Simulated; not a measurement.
# SbMn2Na3O6, a composed functional: a self-consistent calculation at fixed positions

Program: an electronic-structure code (development build), plane waves with its own PAW datasets. The cell is strained, with displaced atoms. It was generated, and needn't be a real material.

## Input

Lengths are in Å, energies in eV and positions fractional. Keys for the starting density, mixing and convergence are left out.

```yaml
crystal:
  lattice:
    - [2.738429, 4.709251, -0.087213]
    - [2.796148, -4.742661, 0.018349]
    - [1.940775, 0.0488, -5.74225]
  atoms:
    - { symbol: Sb, position: [0.995274, 0.995217, 0.003517] }
    - { symbol: Mn, position: [0.659186, 0.329387, 0.996747] }
    - { symbol: Mn, position: [0.343731, 0.675386, 0.999868] }
    - { symbol: Na, position: [0.507986, 0.505576, 0.498506] }
    - { symbol: Na, position: [0.830671, 0.166543, 0.497704] }
    - { symbol: Na, position: [0.160426, 0.820153, 0.508621] }
    - { symbol: O, position: [0.631253, 0.943816, 0.210011] }
    - { symbol: O, position: [0.058212, 0.370612, 0.791592] }
    - { symbol: O, position: [0.369904, 0.053222, 0.791417] }
    - { symbol: O, position: [0.948184, 0.637033, 0.206642] }
    - { symbol: O, position: [0.763781, 0.75464, 0.80605] }
    - { symbol: O, position: [0.240801, 0.232882, 0.199047] }
kpoints:
  mp_grid: { grid: [4, 4, 3], shift: [0.0, 0.5, 0.0] }
magnetization:
  spin_polarized: false
scf:
  occupations: { method: fermi_dirac, width: 0.0185 }
  lower_state_search: "off"
hamiltonian:
  pseudopotentials: { kind: paw }
  xc: { exchange: slater, correlation: pbe }
basis:
  ecutwfc: 420
```

## Result

- Free energy: -21554.3078 eV per cell, -1796.1923 eV per atom (its zero depends on the PAW datasets)
- Energy extrapolated to zero smearing: -21554.2932 eV per cell
- Valence electrons: 108
- k-points at the start of the run: 24
- Spin: not polarised

Electrons near each atom are the smooth valence density's integral over a sphere (radii in Å: Sb 1.40, Mn 1.40, Na 1.40, O 0.95). The spheres may overlap, only waves up to 11 Å⁻¹ are summed, and the values aren't ionic charges.

| Atom | Electrons |
|---|---|
| Sb 1 | 13.77 |
| Mn 2 | 14.30 |
| Mn 3 | 14.27 |
| Na 4 | 8.36 |
| Na 5 | 8.37 |
| Na 6 | 8.39 |
| O 7 | 5.57 |
| O 8 | 5.53 |
| O 9 | 5.55 |
| O 10 | 5.56 |
| O 11 | 5.57 |
| O 12 | 5.55 |

Long-wave Fourier components of the smooth valence density, as its integral over the cell times exp(-iG·r), in electrons:

| h k l | d, Å | Re | Im |
|---|---|---|---|
| 0 0 1 | 5.717 | 24.4 | 0.20 |
| 1 -1 0 | 4.725 | 1.24 | -0.62 |
| 0 1 0 | 4.606 | 2.80 | 1.37 |
| 1 0 0 | 4.534 | 1.33 | 0.86 |
| 1 0 1 | 4.219 | -0.34 | -0.14 |
| 0 1 1 | 4.215 | 1.80 | -0.52 |
| 1 -1 1 | 3.682 | 1.14 | -1.10 |
| 1 -1 -1 | 3.603 | -0.08 | 0.45 |
| 0 1 -1 | 3.175 | -0.28 | 0.79 |
| 1 0 -1 | 3.126 | -2.91 | -0.02 |
| 0 0 2 | 2.858 | 26.1 | -0.13 |
| 1 0 2 | 2.829 | -6.64 | 0.07 |
| 0 1 2 | 2.810 | -3.46 | -0.20 |
| 1 1 1 | 2.744 | 8.20 | -0.21 |

This state isn't known to be the ground state.
